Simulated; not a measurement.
# Al2Ge2Na2, a composed functional: a self-consistent calculation at fixed positions

Program: an electronic-structure code (development build), plane waves with its own PAW datasets. The cell is a known structure type with other elements put in, at an estimated volume. It was generated, and needn't be a real material.

## Input

Lengths are in Å, energies in eV and positions fractional. Keys for the starting density, mixing and convergence are left out.

```yaml
crystal:
  lattice:
    - [4.255308, 0.0, 0.0]
    - [0.0, 4.255308, 0.0]
    - [0.0, 0.0, 7.593693]
  atoms:
    - { symbol: Al, position: [0.75, 0.25, 0.0] }
    - { symbol: Al, position: [0.25, 0.75, 0.0] }
    - { symbol: Ge, position: [0.25, 0.25, 0.223] }
    - { symbol: Ge, position: [0.75, 0.75, 0.777] }
    - { symbol: Na, position: [0.25, 0.25, 0.622] }
    - { symbol: Na, position: [0.75, 0.75, 0.378] }
kpoints:
  mp_grid: { grid: [4, 4, 3], shift: [0.5, 0.5, 0.0] }
magnetization:
  spin_polarized: false
scf:
  occupations: { method: fermi_dirac }
  lower_state_search: "off"
hamiltonian:
  pseudopotentials: { kind: paw }
  xc: { exchange: r2scan, correlation: pbesol }
basis:
  ecutwfc: 500
```

## Result

- Free energy: -12683.9895 eV per cell, -2113.9983 eV per atom (its zero depends on the PAW datasets)
- Energy extrapolated to zero smearing: -12683.9890 eV per cell
- Valence electrons: 52
- k-points at the start of the run: 6
- Spin: not polarised

Electrons near each atom are the smooth valence density's integral over a sphere (radii in Å: Al 1.40, Ge 1.40, Na 1.40). The spheres may overlap, only waves up to 11 Å⁻¹ are summed, and the values aren't ionic charges.

| Atom | Electrons |
|---|---|
| Al 1 | 1.88 |
| Al 2 | 1.88 |
| Ge 3 | 12.96 |
| Ge 4 | 12.96 |
| Na 5 | 8.21 |
| Na 6 | 8.21 |

Long-wave Fourier components of the smooth valence density, as its integral over the cell times exp(-iG·r), in electrons:

| h k l | d, Å | Re | Im |
|---|---|---|---|
| 0 0 1 | 7.594 | -3.00 | 0.00 |
| 0 0 2 | 3.797 | -18.3 | 0.00 |
| 0 1 1 | 3.712 | -11.6 | 0.00 |
| 0 1 -1 | 3.712 | 11.6 | 0.00 |
| 1 0 1 | 3.712 | -11.6 | 0.00 |
| 1 0 -1 | 3.712 | 11.6 | 0.00 |
| 1 1 0 | 3.009 | -31.9 | 0.00 |
| 1 -1 0 | 3.009 | 31.9 | 0.00 |
| 0 1 2 | 2.833 | -19.2 | 0.00 |
| 0 1 -2 | 2.833 | 19.2 | 0.00 |
| 1 0 2 | 2.833 | -19.2 | 0.00 |
| 1 0 -2 | 2.833 | 19.2 | 0.00 |
| 1 1 1 | 2.797 | 6.85 | 0.00 |
| 1 1 -1 | 2.797 | 6.85 | 0.00 |

This state isn't known to be the ground state.
